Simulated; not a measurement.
# Se4Yb2Na2, PBE +U: a self-consistent calculation at fixed positions

Program: an electronic-structure code (development build), plane waves with its own PAW datasets. The cell is a known structure type with other elements put in, at an estimated volume. It was generated, and needn't be a real material.

## Input

Lengths are in Å, energies in eV and positions fractional. Keys for the starting density, mixing and convergence are left out.

```yaml
crystal:
  lattice:
    - [8.13898691, 0.0, 0.0]
    - [-2.03474673, 3.52428572, 0.0]
    - [-2.03474673, 1.17476157, 6.93861148]
  atoms:
    - { symbol: Se, position: [0.13, 0.74, 0.78] }
    - { symbol: Se, position: [0.63, 0.74, 0.78] }
    - { symbol: Se, position: [0.37, 0.26, 0.22] }
    - { symbol: Se, position: [0.87, 0.26, 0.22] }
    - { symbol: Yb, position: [0.0, 0.0, 0.0], spin: 1.0 }
    - { symbol: Yb, position: [0.5, 0.0, 0.0], spin: -1.0 }
    - { symbol: Na, position: [0.25, 0.5, 0.5] }
    - { symbol: Na, position: [0.75, 0.5, 0.5] }
kpoints:
  mp_grid: { grid: [3, 5, 3], shift: [0.0, 0.5, 0.5] }
magnetization:
  spin_polarized: true
scf:
  occupations: { method: fermi_dirac, width: 0.0982 }
hamiltonian:
  pseudopotentials: { kind: paw }
  xc: pbe
  hubbard:
    projectors: all-electron-ortho-atomic
    sites: [{ species: Yb, l: f, u: 2.99, j: 0.6 }]
basis:
  ecutwfc: 420
```

## Result

- Free energy: -52449.9843 eV per cell, -6556.2480 eV per atom (its zero depends on the PAW datasets)
- Energy extrapolated to zero smearing: -52449.9066 eV per cell
- Valence electrons: 130
- k-points at the start of the run: 23
- Spin: collinear
- Total spin moment of the cell: about 0.0 μB

Electrons near each atom are the smooth valence density's integral over a sphere (radii in Å: Se 1.40, Yb 1.40, Na 1.40). The spheres may overlap, only waves up to 11 Å⁻¹ are summed, and the values aren't ionic charges. The spin moments are the program's own, from other spheres that don't overlap.

| Atom | Electrons | Spin moment, μB |
|---|---|---|
| Se 1 | 15.11 | 0.01 |
| Se 2 | 15.11 | -0.01 |
| Se 3 | 15.11 | -0.01 |
| Se 4 | 15.11 | 0.01 |
| Yb 5 | 22.00 | 0.56 |
| Yb 6 | 22.00 | -0.56 |
| Na 7 | 8.24 | 0.00 |
| Na 8 | 8.24 | 0.00 |

Long-wave Fourier components of the smooth valence density, as its integral over the cell times exp(-iG·r), in electrons:

| h k l | d, Å | Re | Im |
|---|---|---|---|
| 0 0 1 | 6.939 | 38.3 | 0.00 |
| 0 1 0 | 3.475 | 18.3 | 0.00 |
| 2 -1 -1 | 3.475 | 18.3 | 0.00 |
| 2 0 0 | 3.475 | 18.3 | 0.00 |
| 0 0 2 | 3.469 | 5.02 | 0.00 |
| 0 1 1 | 3.338 | 2.18 | 0.00 |
| 2 -1 0 | 3.338 | 2.18 | 0.00 |
| 2 0 -1 | 3.338 | 2.17 | 0.00 |
| 0 1 -1 | 2.918 | 86.9 | 0.00 |
| 2 -1 -2 | 2.918 | 86.9 | 0.00 |
| 2 0 1 | 2.918 | 86.9 | 0.00 |
| 0 1 2 | 2.690 | 5.33 | 0.00 |
| 2 -1 1 | 2.690 | 5.33 | 0.00 |
| 2 0 -2 | 2.690 | 5.33 | 0.00 |

This state isn't known to be the ground state.
